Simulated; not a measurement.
# Cr4S8Cd2, PBE +U: a self-consistent calculation at fixed positions

Program: an electronic-structure code (development build), plane waves with its own PAW datasets. The cell is strained, with displaced atoms. It was generated, and needn't be a real material.

## Input

Lengths are in Å, energies in eV and positions fractional. Keys for the starting density, mixing and convergence are left out.

```yaml
crystal:
  lattice:
    - [-0.12761, 5.055118, 4.874878]
    - [5.089469, -0.104416, 4.851684]
    - [5.106699, 5.049155, -0.121647]
  atoms:
    - { symbol: Cr, position: [0.611266, 0.620316, 0.631832], spin: -4.0 }
    - { symbol: Cr, position: [0.119936, 0.633574, 0.61113], spin: -2.96 }
    - { symbol: Cr, position: [0.632814, 0.632388, 0.140205], spin: -4.0 }
    - { symbol: Cr, position: [0.618222, 0.119678, 0.624912], spin: -4.0 }
    - { symbol: S, position: [0.407054, 0.389724, 0.382891], spin: 0.6 }
    - { symbol: S, position: [0.431206, 0.835422, 0.860269], spin: 0.6 }
    - { symbol: S, position: [0.409783, 0.382819, 0.824537], spin: 0.6 }
    - { symbol: S, position: [0.845456, 0.447293, 0.839197], spin: 0.6 }
    - { symbol: S, position: [0.813687, 0.38984, 0.408641], spin: 0.6 }
    - { symbol: S, position: [0.871589, 0.84721, 0.86714], spin: 0.6 }
    - { symbol: S, position: [0.382718, 0.824039, 0.387095], spin: 0.6 }
    - { symbol: S, position: [0.862838, 0.864946, 0.402147], spin: 0.6 }
    - { symbol: Cd, position: [0.990267, 0.015898, 0.995323], spin: 0.6 }
    - { symbol: Cd, position: [0.261373, 0.231848, 0.266335], spin: 0.6 }
kpoints:
  mp_grid: { grid: [3, 3, 3], shift: [0.0, 0.5, 0.5] }
magnetization:
  spin_polarized: true
scf:
  occupations: { method: fermi_dirac, width: 0.071 }
  lower_state_search: "off"
hamiltonian:
  pseudopotentials: { kind: paw }
  xc: pbe
  hubbard:
    projectors: all-electron-ortho-atomic
    sites: [{ species: Cr, l: d, u_eff: 3.18 }]
basis:
  ecutwfc: 420
```

## Result

- Free energy: -37237.2380 eV per cell, -2659.8027 eV per atom (its zero depends on the PAW datasets)
- Valence electrons: 144
- Spin: collinear
- Total spin moment of the cell: about -12.0 μB

Electrons near each atom are the smooth valence density's integral over a sphere (radii in Å: Cr 1.40, S 1.32, Cd 1.40). The spheres may overlap, only waves up to 11 Å⁻¹ are summed, and the values aren't ionic charges. The spin moments are the program's own, from other spheres that don't overlap.

| Atom | Electrons | Spin moment, μB |
|---|---|---|
| Cr 1 | 13.82 | -2.59 |
| Cr 2 | 13.49 | -2.79 |
| Cr 3 | 13.61 | -2.76 |
| Cr 4 | 13.47 | -2.83 |
| S 5 | 5.56 | 0.12 |
| S 6 | 5.50 | 0.10 |
| S 7 | 5.52 | 0.11 |
| S 8 | 5.54 | 0.11 |
| S 9 | 5.54 | 0.11 |
| S 10 | 5.54 | 0.11 |
| S 11 | 5.63 | 0.08 |
| S 12 | 5.50 | 0.11 |
| Cd 13 | 18.87 | 0.00 |
| Cd 14 | 18.83 | -0.01 |

Long-wave Fourier components of the smooth valence density, as its integral over the cell times exp(-iG·r), in electrons:

| h k l | d, Å | Re | Im |
|---|---|---|---|
| 1 0 0 | 5.900 | -6.42 | 5.54 |
| 0 0 1 | 5.897 | -6.97 | 3.10 |
| 0 1 0 | 5.865 | -1.91 | 4.10 |
| 1 1 1 | 5.707 | -2.90 | -2.04 |
| 0 1 1 | 5.159 | 1.75 | -1.70 |
| 1 0 1 | 5.103 | 0.71 | 3.95 |
| 1 1 0 | 4.922 | 1.44 | -1.22 |
| 1 -1 0 | 3.668 | 31.4 | -2.72 |
| 1 0 -1 | 3.614 | 31.3 | 2.61 |
| 1 1 2 | 3.589 | 30.4 | 3.53 |
| 0 1 -1 | 3.579 | 30.4 | 2.20 |
| 1 2 1 | 3.511 | 30.5 | -4.47 |
| 2 1 1 | 3.507 | 30.1 | -3.92 |
| 1 -1 -1 | 3.133 | 27.9 | 28.9 |

This state isn't known to be the ground state.
